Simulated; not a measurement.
# Cr2Lu4N5, a composed functional: a self-consistent calculation at fixed positions

Program: an electronic-structure code (development build), plane waves with its own PAW datasets. The cell is a crystal's, with a point defect. It was generated, and needn't be a real material.

## Input

Lengths are in Å, energies in eV and positions fractional. Keys for the starting density, mixing and convergence are left out.

```yaml
crystal:
  lattice:
    - [5.383809, 0.008876, 0.034825]
    - [2.440541, 4.960784, -0.111661]
    - [2.333529, 0.773123, 5.604049]
  atoms:
    - { symbol: Cr, position: [0.16677, 0.447638, 0.785839] }
    - { symbol: Cr, position: [0.856082, 0.538741, 0.172877] }
    - { symbol: Lu, position: [0.616097, 0.681173, 0.63489] }
    - { symbol: Lu, position: [0.358898, 0.321987, 0.338497] }
    - { symbol: Lu, position: [0.123393, 0.967078, 0.227159] }
    - { symbol: Lu, position: [0.82412, 0.024005, 0.812046] }
    - { symbol: "N", position: [0.415191, 0.109064, 0.763881] }
    - { symbol: "N", position: [0.599495, 0.896151, 0.260928] }
    - { symbol: "N", position: [0.848562, 0.339998, 0.454706] }
    - { symbol: "N", position: [0.237577, 0.598176, 0.998472] }
    - { symbol: "N", position: [0.815024, 0.403288, 0.983727] }
kpoints:
  mp_grid: { grid: [4, 4, 3], shift: [0.0, 0.5, 0.5] }
magnetization:
  spin_polarized: true
scf:
  occupations: { method: fermi_dirac, width: 0.029 }
hamiltonian:
  pseudopotentials: { kind: paw }
  xc: { exchange: r2scan, correlation: pbe }
basis:
  ecutwfc: 500
```

## Result

- Free energy: -67665.1931 eV per cell, -6151.3812 eV per atom (its zero depends on the PAW datasets)
- Energy extrapolated to zero smearing: -67665.1886 eV per cell
- Valence electrons: 153
- k-points at the start of the run: 24
- Spin: collinear
- Total spin moment of the cell: about 0.7 μB

Electrons near each atom are the smooth valence density's integral over a sphere (radii in Å: Cr 1.40, Lu 1.40, N 1.02). The spheres may overlap, only waves up to 11 Å⁻¹ are summed, and the values aren't ionic charges. The spin moments are the program's own, from other spheres that don't overlap.

| Atom | Electrons | Spin moment, μB |
|---|---|---|
| Cr 1 | 14.64 | 1.40 |
| Cr 2 | 15.41 | -0.96 |
| Lu 3 | 23.23 | 0.00 |
| Lu 4 | 23.07 | 0.02 |
| Lu 5 | 22.89 | -0.01 |
| Lu 6 | 23.01 | 0.01 |
| N 7 | 5.03 | -0.08 |
| N 8 | 4.95 | 0.00 |
| N 9 | 5.10 | 0.00 |
| N 10 | 4.92 | 0.00 |
| N 11 | 5.17 | 0.04 |

Long-wave Fourier components of the smooth valence density, as its integral over the cell times exp(-iG·r), in electrons:

| h k l | d, Å | Re | Im |
|---|---|---|---|
| 0 0 1 | 5.607 | -1.53 | -3.17 |
| 0 1 0 | 4.928 | -1.85 | -3.31 |
| 1 0 0 | 4.585 | 5.75 | 4.31 |
| 1 1 1 | 4.293 | -0.07 | 5.70 |
| 1 1 0 | 4.270 | -6.92 | 1.34 |
| 1 0 1 | 4.263 | -5.42 | -5.65 |
| 0 1 1 | 3.923 | -3.25 | -0.23 |
| 0 1 -1 | 3.513 | 19.3 | 0.71 |
| 1 0 -1 | 3.104 | 50.5 | 8.57 |
| 1 1 2 | 2.920 | -43.3 | -7.37 |
| 1 1 -1 | 2.898 | 17.7 | 11.1 |
| 1 -1 0 | 2.855 | 29.9 | 6.48 |
| 1 0 2 | 2.816 | 7.11 | 12.0 |
| 0 0 2 | 2.803 | -47.1 | 5.22 |

This state isn't known to be the ground state.
